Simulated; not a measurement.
# Rb4Se4I2, B3LYP: a self-consistent calculation at fixed positions

Program: an electronic-structure code (development build), plane waves with its own PAW datasets. The cell is a known structure type with other elements put in, then strained and with its atoms displaced. It was generated, and needn't be a real material.

## Input

Lengths are in Å, energies in eV and positions fractional. Keys for the starting density, mixing and convergence are left out.

```yaml
crystal:
  lattice:
    - [0.055349, 0.055141, 6.548337]
    - [7.862633, -0.156366, 0.061899]
    - [3.757836, 6.947138, -3.185717]
  atoms:
    - { symbol: Rb, position: [0.130743, 0.185974, 0.296885] }
    - { symbol: Rb, position: [0.893636, 0.798132, 0.711413] }
    - { symbol: Rb, position: [0.342959, 0.488008, 0.699578] }
    - { symbol: Rb, position: [0.670986, 0.477349, 0.312985] }
    - { symbol: Se, position: [0.851448, 0.246245, 0.814087] }
    - { symbol: Se, position: [0.105339, 0.712532, 0.21214] }
    - { symbol: Se, position: [0.589953, 0.061412, 0.208626] }
    - { symbol: Se, position: [0.406408, 0.939022, 0.786089] }
    - { symbol: I, position: [0.267943, 0.000525, 0.030126] }
    - { symbol: I, position: [0.749907, 0.996651, 0.989007] }
kpoints:
  mp_grid: { grid: [2, 2, 2], shift: [0, 0, 0] }
magnetization:
  spin_polarized: false
scf:
  occupations: { method: fermi_dirac }
hamiltonian:
  pseudopotentials: { kind: paw }
  xc: b3lyp
basis:
  ecutwfc: 420
```

## Result

The hybrid ran on the mesh above. Its free energy and density were then corrected to a 3×3×3 mesh, by adding the change that a BLYP run showed between the two meshes.

- Free energy: -50085.5491 eV per cell, -5008.5549 eV per atom (its zero depends on the PAW datasets)
- Valence electrons: 134
- k-points at the start of the run: 8
- Spin: not polarised

Electrons near each atom are the smooth valence density's integral over a sphere (radii in Å: Rb 1.40, Se 1.40, I 1.40). The spheres may overlap, only waves up to 11 Å⁻¹ are summed, and the values aren't ionic charges.

| Atom | Electrons |
|---|---|
| Rb 1 | 7.46 |
| Rb 2 | 7.45 |
| Rb 3 | 7.44 |
| Rb 4 | 7.46 |
| Se 5 | 15.40 |
| Se 6 | 15.10 |
| Se 7 | 15.32 |
| Se 8 | 15.15 |
| I 9 | 15.41 |
| I 10 | 15.51 |

Long-wave Fourier components of the smooth valence density, as its integral over the cell times exp(-iG·r), in electrons:

| h k l | d, Å | Re | Im |
|---|---|---|---|
| 0 0 1 | 7.048 | 37.3 | -2.26 |
| 0 1 0 | 6.985 | 45.1 | -1.45 |
| 0 1 1 | 6.747 | 42.3 | -0.22 |
| 1 0 0 | 5.977 | -2.90 | 1.80 |
| 1 0 -1 | 5.899 | 4.20 | 5.59 |
| 1 1 0 | 5.072 | 1.28 | 5.10 |
| 1 -1 -1 | 4.989 | -0.22 | 0.57 |
| 1 -1 0 | 4.149 | -31.5 | -2.70 |
| 1 1 -1 | 4.143 | -17.6 | -4.00 |
| 0 1 -1 | 4.107 | 28.5 | -2.68 |
| 1 1 1 | 4.091 | 15.9 | 5.39 |
| 1 -1 -2 | 3.999 | 34.0 | 5.40 |
| 0 1 2 | 3.962 | 25.8 | -3.93 |
| 0 2 1 | 3.928 | -9.40 | -4.49 |

This state isn't known to be the ground state.
